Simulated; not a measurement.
# Au3In3Y3, a composed functional: a self-consistent calculation at fixed positions

Program: an electronic-structure code (development build), plane waves with its own PAW datasets. The cell is a known structure type with other elements put in, then strained and with its atoms displaced. It was generated, and needn't be a real material.

## Input

Lengths are in Å, energies in eV and positions fractional. Keys for the starting density, mixing and convergence are left out.

```yaml
crystal:
  lattice:
    - [3.732317, 6.436147, -0.076115]
    - [-3.993733, 6.587076, -0.21983]
    - [0.074334, -0.088376, 3.946226]
  atoms:
    - { symbol: Au, position: [0.004318, 0.997496, 0.506984] }
    - { symbol: In, position: [0.269553, 0.755607, 0.027766] }
    - { symbol: In, position: [0.73923, 0.029072, 0.943401] }
    - { symbol: In, position: [0.026832, 0.248469, 0.966388] }
    - { symbol: "Y", position: [0.592266, 0.409975, 0.454946] }
    - { symbol: "Y", position: [0.45576, 0.979528, 0.544774] }
    - { symbol: "Y", position: [0.034658, 0.569303, 0.505183] }
    - { symbol: Au, position: [0.337502, 0.347679, 0.996905] }
    - { symbol: Au, position: [0.667303, 0.651877, 0.016709] }
kpoints:
  mp_grid: { grid: [3, 3, 5], shift: [0.5, 0.5, 0.5] }
magnetization:
  spin_polarized: false
scf:
  occupations: { method: fermi_dirac, width: 0.062 }
  lower_state_search: "off"
hamiltonian:
  pseudopotentials: { kind: paw }
  xc: { exchange: slater, correlation: pbe }
basis:
  ecutwfc: 420
```

## Result

- Free energy: -65633.7082 eV per cell, -7292.6342 eV per atom (its zero depends on the PAW datasets)
- Energy extrapolated to zero smearing: -65633.6791 eV per cell
- Valence electrons: 129
- k-points at the start of the run: 23
- Spin: not polarised

Electrons near each atom are the smooth valence density's integral over a sphere (radii in Å: Au 1.40, In 1.40, Y 1.40). The spheres may overlap, only waves up to 11 Å⁻¹ are summed, and the values aren't ionic charges.

| Atom | Electrons |
|---|---|
| Au 1 | 18.01 |
| In 2 | 11.63 |
| In 3 | 11.69 |
| In 4 | 11.60 |
| Y 5 | 8.91 |
| Y 6 | 8.89 |
| Y 7 | 8.85 |
| Au 8 | 18.02 |
| Au 9 | 17.94 |

Long-wave Fourier components of the smooth valence density, as its integral over the cell times exp(-iG·r), in electrons:

| h k l | d, Å | Re | Im |
|---|---|---|---|
| 0 1 0 | 6.752 | 2.14 | -1.72 |
| 1 0 0 | 6.528 | 1.20 | -1.51 |
| 1 1 0 | 6.503 | 7.34 | 0.07 |
| 0 0 1 | 3.941 | 21.0 | 3.17 |
| 1 -1 0 | 3.859 | 21.9 | 9.05 |
| 1 2 0 | 3.843 | 28.5 | 5.90 |
| 2 1 0 | 3.719 | 22.2 | -5.19 |
| 0 1 -1 | 3.487 | -19.3 | -8.93 |
| 1 1 -1 | 3.438 | -9.16 | 1.22 |
| 1 0 1 | 3.387 | -16.2 | 1.31 |
| 0 2 0 | 3.376 | 7.43 | 0.23 |
| 1 0 -1 | 3.361 | -13.7 | -4.26 |
| 0 1 1 | 3.326 | -11.1 | 5.07 |
| 1 1 1 | 3.307 | -13.5 | -6.04 |

This state isn't known to be the ground state.
